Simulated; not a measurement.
# Sr2As2Cl2, r2SCAN: a self-consistent calculation at fixed positions

Program: an electronic-structure code (development build), plane waves with its own PAW datasets. The cell is a known structure type with other elements put in, then strained and with its atoms displaced. It was generated, and needn't be a real material.

## Input

Lengths are in Å, energies in eV and positions fractional. Keys for the starting density, mixing and convergence are left out.

```yaml
crystal:
  lattice:
    - [4.441175, 0.028968, 0.089418]
    - [0.028968, 4.567221, 0.029099]
    - [0.150794, 0.049072, 7.278981]
  atoms:
    - { symbol: Sr, position: [0.246955, 0.258758, 0.2069] }
    - { symbol: Sr, position: [0.73345, 0.724994, 0.800237] }
    - { symbol: As, position: [0.747782, 0.236808, 0.99717] }
    - { symbol: As, position: [0.260119, 0.729419, 0.996715] }
    - { symbol: Cl, position: [0.235331, 0.278683, 0.636417] }
    - { symbol: Cl, position: [0.728066, 0.75727, 0.360334] }
kpoints:
  mp_grid: { grid: [4, 4, 3], shift: [0.5, 0.0, 0.5] }
magnetization:
  spin_polarized: false
scf:
  occupations: { method: fermi_dirac }
  lower_state_search: "off"
hamiltonian:
  pseudopotentials: { kind: paw }
  xc: r2scan
basis:
  ecutwfc: 500
```

## Result

- Free energy: -19010.6753 eV per cell, -3168.4459 eV per atom (its zero depends on the PAW datasets)
- Energy extrapolated to zero smearing: -19010.5902 eV per cell
- Valence electrons: 64
- k-points at the start of the run: 24
- Spin: not polarised

Electrons near each atom are the smooth valence density's integral over a sphere (radii in Å: Sr 1.40, As 1.40, Cl 1.28). The spheres may overlap, only waves up to 11 Å⁻¹ are summed, and the values aren't ionic charges.

| Atom | Electrons |
|---|---|
| Sr 1 | 8.25 |
| Sr 2 | 8.32 |
| As 3 | 14.14 |
| As 4 | 14.17 |
| Cl 5 | 6.20 |
| Cl 6 | 6.19 |

Long-wave Fourier components of the smooth valence density, as its integral over the cell times exp(-iG·r), in electrons:

| h k l | d, Å | Re | Im |
|---|---|---|---|
| 0 0 1 | 7.274 | 24.4 | 0.35 |
| 0 1 0 | 4.567 | -2.74 | -0.03 |
| 1 0 0 | 4.438 | -1.77 | -0.03 |
| 0 1 1 | 3.890 | -4.77 | -1.18 |
| 1 0 1 | 3.859 | -5.13 | 0.47 |
| 0 1 -1 | 3.846 | 3.68 | 1.59 |
| 1 0 -1 | 3.722 | 3.10 | 0.26 |
| 0 0 2 | 3.637 | 11.7 | 1.26 |
| 1 1 0 | 3.203 | 3.44 | 0.58 |
| 1 -1 0 | 3.163 | -3.45 | 4.54 |
| 1 1 1 | 2.974 | 22.6 | 1.94 |
| 1 -1 1 | 2.922 | -21.0 | 1.07 |
| 1 1 -1 | 2.891 | 20.6 | 0.65 |
| 1 -1 -1 | 2.880 | -21.3 | 2.13 |

This state isn't known to be the ground state.
